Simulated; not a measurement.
# Tl3S3, a composed functional: a self-consistent calculation at fixed positions

Program: an electronic-structure code (development build), plane waves with its own PAW datasets. The cell is a known structure type with other elements put in, at an estimated volume. It was generated, and needn't be a real material.

## Input

Lengths are in Å, energies in eV and positions fractional. Keys for the starting density, mixing and convergence are left out.

```yaml
crystal:
  lattice:
    - [4.255712, 0.0, 0.0]
    - [-2.127856, 3.685559, 0.0]
    - [0.0, 0.0, 9.759493]
  atoms:
    - { symbol: Tl, position: [0.3333, 0.0, 0.3333] }
    - { symbol: Tl, position: [0.0, 0.3333, 0.66663] }
    - { symbol: Tl, position: [0.6667, 0.6667, 0.99997] }
    - { symbol: S, position: [0.21, 0.0, 0.8333] }
    - { symbol: S, position: [0.0, 0.21, 0.16663] }
    - { symbol: S, position: [0.79, 0.79, 0.49997] }
kpoints:
  mp_grid: { grid: [3, 3, 1], shift: [0, 0, 0] }
magnetization:
  spin_polarized: false
scf:
  occupations: { method: cold, width: 0.0251 }
hamiltonian:
  pseudopotentials: { kind: paw }
  xc:
    exchange: hjs_pbesol
    correlation: pbesol
    exx: { coeff: 0.195, omega: 0.258 }
basis:
  ecutwfc: 420
```

## Result

The hybrid ran on the mesh above. Its free energy and density were then corrected to a 5×5×2 mesh, by adding the change that a PBEsol run showed between the two meshes.

- Free energy: -36651.7642 eV per cell, -6108.6274 eV per atom (its zero depends on the PAW datasets)
- Valence electrons: 57
- k-points at the start of the run: 3
- Spin: not polarised

Electrons near each atom are the smooth valence density's integral over a sphere (radii in Å: Tl 1.40, S 1.32). The spheres may overlap, only waves up to 11 Å⁻¹ are summed, and the values aren't ionic charges.

| Atom | Electrons |
|---|---|
| Tl 1 | 11.22 |
| Tl 2 | 11.22 |
| Tl 3 | 11.22 |
| S 4 | 5.21 |
| S 5 | 5.21 |
| S 6 | 5.21 |

Long-wave Fourier components of the smooth valence density, as its integral over the cell times exp(-iG·r), in electrons:

| h k l | d, Å | Re | Im |
|---|---|---|---|
| 1 0 0 | 3.686 | 5.24 | 0.00 |
| 1 -1 0 | 3.686 | 5.24 | 0.00 |
| 0 1 0 | 3.686 | 5.24 | 0.00 |
| 1 0 1 | 3.448 | -7.89 | 13.7 |
| 1 0 -1 | 3.448 | -1.55 | -2.69 |
| 1 -1 1 | 3.448 | 3.10 | 0.00 |
| 1 -1 -1 | 3.448 | 15.8 | 0.00 |
| 0 1 1 | 3.448 | -1.55 | -2.68 |
| 0 1 -1 | 3.448 | -7.89 | 13.7 |
| 0 0 3 | 3.253 | 13.5 | 0.01 |
| 1 0 2 | 2.941 | 1.10 | 1.92 |
| 1 0 -2 | 2.941 | -13.2 | 22.8 |
| 1 -1 2 | 2.941 | 26.4 | 0.01 |
| 1 -1 -2 | 2.941 | -2.21 | 0.00 |

This state isn't known to be the ground state.
